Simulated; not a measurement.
# Li2Mn2Cl6, PBE +U: a self-consistent calculation at fixed positions

Program: an electronic-structure code (development build), plane waves with its own PAW datasets. The cell is a known structure type with other elements put in, at an estimated volume. It was generated, and needn't be a real material.

## Input

Lengths are in Å, energies in eV and positions fractional. Keys for the starting density, mixing and convergence are left out.

```yaml
crystal:
  lattice:
    - [3.3597493, 5.81925616, 0.0]
    - [-3.3597493, 5.81925616, 0.0]
    - [0.0, -3.8795004, 5.915211]
  atoms:
    - { symbol: Li, position: [0.2875, 0.2875, 0.8625] }
    - { symbol: Li, position: [0.7875, 0.7875, 0.3625] }
    - { symbol: Mn, position: [0.0128, 0.0128, 0.0384], spin: 4.5 }
    - { symbol: Mn, position: [0.5128, 0.5128, 0.5384], spin: -4.5 }
    - { symbol: Cl, position: [0.1409, 0.3626, 0.2499] }
    - { symbol: Cl, position: [0.7464, 0.1409, 0.2499] }
    - { symbol: Cl, position: [0.3626, 0.7464, 0.2499] }
    - { symbol: Cl, position: [0.2464, 0.8626, 0.7499] }
    - { symbol: Cl, position: [0.8626, 0.6409, 0.7499] }
    - { symbol: Cl, position: [0.6409, 0.2464, 0.7499] }
kpoints:
  mp_grid: { grid: [3, 3, 3], shift: [0.0, 0.0, 0.5] }
magnetization:
  spin_polarized: true
scf:
  occupations: { method: gaussian, width: 0.0131 }
  lower_state_search: "off"
hamiltonian:
  pseudopotentials: { kind: paw }
  xc: pbe
  hubbard: { projectors: atomic, sites: [{ species: Mn, l: d, u_eff: 6.3 }] }
basis:
  ecutwfc: 420
```

## Result

- Free energy: -14694.5079 eV per cell, -1469.4508 eV per atom (its zero depends on the PAW datasets)
- Energy extrapolated to zero smearing: -14694.5079 eV per cell
- Valence electrons: 78
- k-points at the start of the run: 6
- Spin: collinear
- Total spin moment of the cell: about 0.0 μB

Electrons near each atom are the smooth valence density's integral over a sphere (radii in Å: Li 1.40, Mn 1.40, Cl 1.28). The spheres may overlap, only waves up to 11 Å⁻¹ are summed, and the values aren't ionic charges. The spin moments are the program's own, from other spheres that don't overlap.

| Atom | Electrons | Spin moment, μB |
|---|---|---|
| Li 1 | 2.29 | 0.00 |
| Li 2 | 2.29 | 0.00 |
| Mn 3 | 13.79 | 4.48 |
| Mn 4 | 13.79 | -4.48 |
| Cl 5 | 6.26 | 0.00 |
| Cl 6 | 6.26 | 0.00 |
| Cl 7 | 6.26 | 0.00 |
| Cl 8 | 6.26 | 0.00 |
| Cl 9 | 6.26 | 0.00 |
| Cl 10 | 6.26 | 0.00 |

Long-wave Fourier components of the smooth valence density, as its integral over the cell times exp(-iG·r), in electrons:

| h k l | d, Å | Re | Im |
|---|---|---|---|
| 0 1 -1 | 4.866 | 26.6 | 1.61 |
| 1 0 -1 | 4.866 | 26.6 | 1.61 |
| 1 1 0 | 4.866 | 26.6 | -1.61 |
| 1 0 1 | 3.528 | 18.6 | -9.81 |
| 1 1 -2 | 3.528 | 18.6 | 9.81 |
| 0 1 1 | 3.528 | 18.6 | -9.81 |
| 2 1 -1 | 3.360 | 14.3 | 0.00 |
| 1 -1 0 | 3.360 | 14.3 | 0.00 |
| 1 2 -1 | 3.360 | 14.3 | 0.00 |
| 0 0 2 | 2.958 | -3.30 | -6.01 |
| 1 -1 1 | 2.921 | 15.4 | 0.03 |
| 1 -1 -1 | 2.921 | -15.4 | 0.03 |
| 2 1 0 | 2.921 | -15.4 | -0.03 |
| 2 1 -2 | 2.921 | 15.4 | -0.03 |

This state isn't known to be the ground state.
